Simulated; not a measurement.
# Ba2, a composed functional: a self-consistent calculation at fixed positions

Program: an electronic-structure code (development build), plane waves with its own PAW datasets. The system is an isolated atom, molecule or cluster in a periodic box.

## Input

Lengths are in Å, energies in eV and positions fractional. Keys for the starting density, mixing and convergence are left out.

```yaml
crystal:
  lattice:
    - [11.12922, 0.0, 0.0]
    - [0.0, 10.858325, 0.0]
    - [0.0, 0.0, 13.697397]
  atoms:
    - { symbol: Ba, position: [0.855679, 0.810162, 0.625034] }
    - { symbol: Ba, position: [0.780436, 0.636699, 0.373304] }
kpoints:
  mp_grid: { grid: [1, 1, 1], shift: [0.0, 0.0, 0.0] }
magnetization:
  spin_polarized: false
scf:
  occupations: { method: fermi_dirac }
  lower_state_search: "off"
hamiltonian:
  pseudopotentials: { kind: paw }
  xc: { exchange: { slater: 0.13, rpbe: 0.87 }, correlation: pbe }
basis:
  ecutwfc: 420
```

## Result

- Free energy: -11851.6345 eV per cell, -5925.8173 eV per atom (its zero depends on the PAW datasets)
- Energy extrapolated to zero smearing: -11851.4430 eV per cell
- Valence electrons: 20
- k-points at the start of the run: 1
- Spin: not polarised

Electrons near each atom are the smooth valence density's integral over a sphere (radii in Å: Ba 1.40). The spheres may overlap, only waves up to 11 Å⁻¹ are summed, and the values aren't ionic charges.

| Atom | Electrons |
|---|---|
| Ba 1 | 7.29 |
| Ba 2 | 7.29 |

Long-wave Fourier components of the smooth valence density, as its integral over the cell times exp(-iG·r), in electrons:

| h k l | d, Å | Re | Im |
|---|---|---|---|
| 0 0 1 | 13.697 | -13.1 | -0.07 |
| 1 0 0 | 11.129 | 7.23 | 15.8 |
| 0 1 0 | 10.858 | -2.54 | 15.0 |
| 1 0 1 | 8.637 | -3.60 | -8.01 |
| 1 0 -1 | 8.637 | -6.00 | -13.0 |
| 0 1 1 | 8.509 | 0.71 | -4.06 |
| 0 1 -1 | 8.509 | 2.61 | -16.0 |
| 1 1 0 | 7.772 | -11.1 | 2.97 |
| 1 -1 0 | 7.772 | 12.8 | -8.63 |
| 0 0 2 | 6.849 | 0.06 | 0.00 |
| 1 1 1 | 6.760 | 0.29 | -0.07 |
| 1 1 -1 | 6.760 | 14.7 | -4.01 |
| 1 -1 1 | 6.760 | -11.2 | 7.51 |
| 1 -1 -1 | 6.760 | -5.79 | 3.96 |

This state isn't known to be the ground state.
